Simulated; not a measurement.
# Hf10Bi6, r2SCAN: a self-consistent calculation at fixed positions

Program: an electronic-structure code (development build), plane waves with its own PAW datasets. The cell is a known structure type with other elements put in, at an estimated volume. It was generated, and needn't be a real material.

## Input

Lengths are in Å, energies in eV and positions fractional. Keys for the starting density, mixing and convergence are left out.

```yaml
crystal:
  lattice:
    - [4.382287, 7.590343, 0.0]
    - [-4.382287, 7.590343, 0.0]
    - [0.0, 0.0, 6.013634]
  atoms:
    - { symbol: Hf, position: [0.25, 0.75, 0.25] }
    - { symbol: Hf, position: [0.25, 0.0, 0.75] }
    - { symbol: Hf, position: [0.0, 0.25, 0.25] }
    - { symbol: Hf, position: [0.75, 0.25, 0.75] }
    - { symbol: Hf, position: [0.75, 0.0, 0.25] }
    - { symbol: Hf, position: [0.0, 0.75, 0.75] }
    - { symbol: Hf, position: [0.3333, 0.3334, 0.0] }
    - { symbol: Hf, position: [0.6666, 0.6667, 0.5] }
    - { symbol: Hf, position: [0.6667, 0.6666, 0.0] }
    - { symbol: Hf, position: [0.3334, 0.3333, 0.5] }
    - { symbol: Bi, position: [0.61, 0.39, 0.25] }
    - { symbol: Bi, position: [0.61, 0.0, 0.75] }
    - { symbol: Bi, position: [0.0, 0.61, 0.25] }
    - { symbol: Bi, position: [0.39, 0.61, 0.75] }
    - { symbol: Bi, position: [0.39, 0.0, 0.25] }
    - { symbol: Bi, position: [0.0, 0.39, 0.75] }
kpoints:
  mp_grid: { grid: [3, 3, 3], shift: [0.0, 0.0, 0.0] }
magnetization:
  spin_polarized: false
scf:
  occupations: { method: gaussian, width: 0.186 }
  lower_state_search: "off"
hamiltonian:
  pseudopotentials: { kind: paw }
  xc: r2scan
basis:
  ecutwfc: 500
```

## Result

- Free energy: -231797.3884 eV per cell, -14487.3368 eV per atom (its zero depends on the PAW datasets)
- Energy extrapolated to zero smearing: -231797.2499 eV per cell
- Valence electrons: 350
- k-points at the start of the run: 10
- Spin: not polarised

Electrons near each atom are the smooth valence density's integral over a sphere (radii in Å: Hf 1.40, Bi 1.40). The spheres may overlap, only waves up to 11 Å⁻¹ are summed, and the values aren't ionic charges.

| Atom | Electrons |
|---|---|
| Hf 1 | 23.73 |
| Hf 2 | 23.73 |
| Hf 3 | 23.73 |
| Hf 4 | 23.73 |
| Hf 5 | 23.73 |
| Hf 6 | 23.73 |
| Hf 7 | 23.97 |
| Hf 8 | 23.97 |
| Hf 9 | 23.97 |
| Hf 10 | 23.97 |
| Bi 11 | 13.07 |
| Bi 12 | 13.07 |
| Bi 13 | 13.07 |
| Bi 14 | 13.07 |
| Bi 15 | 13.07 |
| Bi 16 | 13.07 |

Long-wave Fourier components of the smooth valence density, as its integral over the cell times exp(-iG·r), in electrons:

| h k l | d, Å | Re | Im |
|---|---|---|---|
| 0 1 0 | 7.590 | -14.5 | 0.00 |
| 1 0 0 | 7.590 | -14.5 | 0.00 |
| 1 1 0 | 7.590 | -14.5 | 0.00 |
| 0 1 1 | 4.714 | -0.02 | 0.00 |
| 0 1 -1 | 4.714 | -0.02 | 0.00 |
| 1 0 1 | 4.714 | 0.02 | 0.00 |
| 1 0 -1 | 4.714 | 0.02 | 0.00 |
| 1 -1 0 | 4.382 | 13.3 | 0.00 |
| 1 2 0 | 4.382 | 13.3 | 0.00 |
| 2 1 0 | 4.382 | 13.3 | 0.00 |
| 0 2 0 | 3.795 | -52.3 | 0.00 |
| 2 0 0 | 3.795 | -52.3 | 0.00 |
| 2 2 0 | 3.795 | -52.4 | 0.00 |
| 1 -1 1 | 3.542 | 34.5 | 0.00 |

This state isn't known to be the ground state.
